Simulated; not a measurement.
# Ta6Al2C4, a composed functional: a self-consistent calculation at fixed positions

Program: an electronic-structure code (development build), plane waves with its own PAW datasets. The cell matches entry 4307744 of the Crystallography Open Database, at 1.047 times its volume per atom.

## Input

Lengths are in Å, energies in eV and positions fractional. Keys for the starting density, mixing and convergence are left out.

```yaml
crystal:
  lattice:
    - [3.13766119, 0.0, 0.0]
    - [-1.56883059, 2.71729237, 0.0]
    - [0.0, 0.0, 19.43077342]
  atoms:
    - { symbol: Ta, position: [0.3333, 0.6667, 0.13418] }
    - { symbol: Ta, position: [0.6666, 0.3333, 0.63418] }
    - { symbol: Ta, position: [0.3333, 0.6667, 0.36582] }
    - { symbol: Ta, position: [0.6667, 0.3334, 0.86582] }
    - { symbol: Ta, position: [0.0, 0.0, 0.5] }
    - { symbol: Ta, position: [0.0, 0.0, 0.0] }
    - { symbol: Al, position: [0.0, 0.0, 0.75] }
    - { symbol: Al, position: [0.0, 0.0, 0.25] }
    - { symbol: C, position: [0.6667, 0.3333, 0.0683] }
    - { symbol: C, position: [0.3334, 0.6667, 0.5683] }
    - { symbol: C, position: [0.6667, 0.3333, 0.4317] }
    - { symbol: C, position: [0.3333, 0.6666, 0.9317] }
kpoints:
  mp_grid: { grid: [7, 7, 1], shift: [0.0, 0.0, 0.0] }
magnetization:
  spin_polarized: false
scf:
  occupations: { method: fermi_dirac }
  lower_state_search: "off"
hamiltonian:
  pseudopotentials: { kind: paw }
  xc: { exchange: { b88: 0.25, slater: 0.75 }, correlation: lyp }
basis:
  ecutwfc: 420
```

## Result

- Free energy: -60062.5407 eV per cell, -5005.2117 eV per atom (its zero depends on the PAW datasets)
- Energy extrapolated to zero smearing: -60062.4814 eV per cell
- Valence electrons: 100
- k-points at the start of the run: 16
- Spin: not polarised

Electrons near each atom are the smooth valence density's integral over a sphere (radii in Å: Ta 1.40, Al 1.40, C 1.06). The spheres may overlap, only waves up to 11 Å⁻¹ are summed, and the values aren't ionic charges.

| Atom | Electrons |
|---|---|
| Ta 1 | 11.38 |
| Ta 2 | 11.38 |
| Ta 3 | 11.38 |
| Ta 4 | 11.38 |
| Ta 5 | 11.55 |
| Ta 6 | 11.55 |
| Al 7 | 2.15 |
| Al 8 | 2.15 |
| C 9 | 4.03 |
| C 10 | 4.03 |
| C 11 | 4.03 |
| C 12 | 4.03 |

Long-wave Fourier components of the smooth valence density, as its integral over the cell times exp(-iG·r), in electrons:

| h k l | d, Å | Re | Im |
|---|---|---|---|
| 0 0 2 | 9.715 | 23.3 | 0.00 |
| 0 0 4 | 4.858 | -17.3 | 0.00 |
| 0 0 6 | 3.239 | 14.0 | 0.00 |
| 1 -1 0 | 2.717 | -3.58 | 0.00 |
| 1 0 0 | 2.717 | -3.57 | 0.00 |
| 0 1 0 | 2.717 | -3.57 | 0.00 |
| 1 -1 1 | 2.691 | 11.7 | 0.01 |
| 1 -1 -1 | 2.691 | -11.7 | -0.01 |
| 1 0 1 | 2.691 | -11.7 | 0.00 |
| 1 0 -1 | 2.691 | 11.7 | 0.00 |
| 0 1 1 | 2.691 | 11.7 | 0.00 |
| 0 1 -1 | 2.691 | -11.7 | 0.00 |
| 1 -1 2 | 2.617 | 9.03 | 0.00 |
| 1 -1 -2 | 2.617 | 9.03 | 0.00 |

This state isn't known to be the ground state.
